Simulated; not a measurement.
# ReC2H6Cl2, r2SCAN: a self-consistent calculation at fixed positions

Program: an electronic-structure code (development build), plane waves with its own PAW datasets. The system is an isolated atom, molecule or cluster in a periodic box.

## Input

Lengths are in Å, energies in eV and positions fractional. Keys for the starting density, mixing and convergence are left out.

```yaml
crystal:
  lattice:
    - [12.178485, 0.0, 0.0]
    - [0.0, 12.178485, 0.0]
    - [0.0, 0.0, 12.178485]
  atoms:
    - { symbol: Re, position: [0.5, 0.5, 0.5], spin: 2 }
    - { symbol: C, position: [0.60762612, 0.60762612, 0.60762612] }
    - { symbol: H, position: [0.590186366, 0.590186366, 0.693662949] }
    - { symbol: H, position: [0.693662949, 0.590186366, 0.590186366] }
    - { symbol: H, position: [0.590186366, 0.693662949, 0.590186366] }
    - { symbol: C, position: [0.60762612, 0.39237388, 0.39237388] }
    - { symbol: H, position: [0.659170755, 0.340829245, 0.444305828] }
    - { symbol: H, position: [0.555694172, 0.340829245, 0.340829245] }
    - { symbol: H, position: [0.659170755, 0.444305828, 0.340829245] }
    - { symbol: Cl, position: [0.378851576, 0.621148424, 0.378851576] }
    - { symbol: Cl, position: [0.378851576, 0.378851576, 0.621148424] }
kpoints:
  mp_grid: { grid: [1, 1, 1], shift: [0.0, 0.0, 0.0] }
magnetization:
  spin_polarized: true
scf:
  occupations: { method: gaussian, width: 0.0185 }
hamiltonian:
  pseudopotentials: { kind: paw }
  xc: r2scan
basis:
  ecutwfc: 500
```

## Result

- Free energy: -13645.9883 eV per cell, -1240.5444 eV per atom (its zero depends on the PAW datasets)
- Energy extrapolated to zero smearing: -13645.9883 eV per cell
- Valence electrons: 43
- k-points at the start of the run: 1
- Spin: collinear
- Total spin moment of the cell: about 3.0 μB

Electrons near each atom are the smooth valence density's integral over a sphere (radii in Å: Re 1.40, C 1.06, H 0.66, Cl 1.28). The spheres may overlap, only waves up to 11 Å⁻¹ are summed, and the values aren't ionic charges. The spin moments are the program's own, from other spheres that don't overlap.

| Atom | Electrons | Spin moment, μB |
|---|---|---|
| Re 1 | 13.06 | 1.93 |
| C 2 | 4.35 | -0.03 |
| H 3 | 0.87 | 0.01 |
| H 4 | 0.87 | 0.01 |
| H 5 | 0.87 | 0.01 |
| C 6 | 4.35 | -0.03 |
| H 7 | 0.87 | 0.01 |
| H 8 | 0.86 | 0.01 |
| H 9 | 0.87 | 0.01 |
| Cl 10 | 6.12 | 0.07 |
| Cl 11 | 6.12 | 0.07 |

Long-wave Fourier components of the smooth valence density, as its integral over the cell times exp(-iG·r), in electrons:

| h k l | d, Å | Re | Im |
|---|---|---|---|
| 0 0 1 | 12.178 | -34.0 | -0.01 |
| 0 1 0 | 12.178 | -34.0 | -0.01 |
| 1 0 0 | 12.178 | -34.0 | -0.80 |
| 0 1 1 | 8.611 | 28.4 | 0.00 |
| 0 1 -1 | 8.611 | 26.5 | 0.00 |
| 1 0 1 | 8.611 | 27.4 | 0.24 |
| 1 0 -1 | 8.611 | 27.4 | 0.24 |
| 1 1 0 | 8.611 | 27.4 | 0.24 |
| 1 -1 0 | 8.611 | 27.4 | 0.24 |
| 1 1 1 | 7.031 | -23.1 | -7.25 |
| 1 1 -1 | 7.031 | -22.2 | 7.31 |
| 1 -1 1 | 7.031 | -22.2 | 7.31 |
| 1 -1 -1 | 7.031 | -23.0 | -7.33 |
| 0 0 2 | 6.089 | 14.6 | 0.00 |

This state isn't known to be the ground state.
